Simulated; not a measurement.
# SmS, a composed functional: a self-consistent calculation at fixed positions

Program: an electronic-structure code (development build), plane waves with its own PAW datasets. The cell matches entry 1538008 of the Crystallography Open Database, at 0.974 times its volume per atom.

## Input

Lengths are in Å, energies in eV and positions fractional. Keys for the starting density, mixing and convergence are left out.

```yaml
crystal:
  lattice:
    - [0.0, 2.9563976, 2.9563976]
    - [2.9563976, 0.0, 2.9563976]
    - [2.9563976, 2.9563976, 0.0]
  atoms:
    - { symbol: Sm, position: [0.5, 0.5, 0.5] }
    - { symbol: S, position: [0.0, 0.0, 0.0] }
kpoints:
  mp_grid: { grid: [5, 5, 5], shift: [0.0, 0.0, 0.0] }
magnetization:
  spin_polarized: false
scf:
  occupations: { method: gaussian, width: 0.1358 }
hamiltonian:
  pseudopotentials: { kind: paw }
  xc: { exchange: { pbe: 0.22, rpw86: 0.78 }, correlation: pbesol }
basis:
  ecutwfc: 420
```

## Result

- Free energy: -9220.1830 eV per cell, -4610.0915 eV per atom (its zero depends on the PAW datasets)
- Energy extrapolated to zero smearing: -9220.0971 eV per cell
- Valence electrons: 22
- k-points at the start of the run: 10
- Spin: not polarised

Electrons near each atom are the smooth valence density's integral over a sphere (radii in Å: Sm 1.40, S 1.32). The spheres may overlap, only waves up to 11 Å⁻¹ are summed, and the values aren't ionic charges.

| Atom | Electrons |
|---|---|
| Sm 1 | 13.67 |
| S 2 | 5.40 |

Long-wave Fourier components of the smooth valence density, as its integral over the cell times exp(-iG·r), in electrons:

| h k l | d, Å | Re | Im |
|---|---|---|---|
| 0 1 0 | 3.414 | -6.47 | 0.00 |
| 1 0 0 | 3.414 | -6.47 | 0.00 |
| 0 0 1 | 3.414 | -6.47 | 0.00 |
| 1 1 1 | 3.414 | -6.47 | 0.00 |
| 0 1 1 | 2.956 | 11.2 | 0.00 |
| 1 0 1 | 2.956 | 11.2 | 0.00 |
| 1 1 0 | 2.956 | 11.2 | 0.00 |
| 0 1 -1 | 2.091 | 6.51 | 0.00 |
| 1 0 -1 | 2.091 | 6.51 | 0.00 |
| 1 1 2 | 2.091 | 6.51 | 0.00 |
| 1 2 1 | 2.091 | 6.51 | 0.00 |
| 1 -1 0 | 2.091 | 6.51 | 0.00 |
| 2 1 1 | 2.091 | 6.51 | 0.00 |
| 0 1 2 | 1.783 | -3.77 | 0.00 |

A later search on this cell and these settings reached a state 47 meV per atom lower, so the state above isn't the ground state.
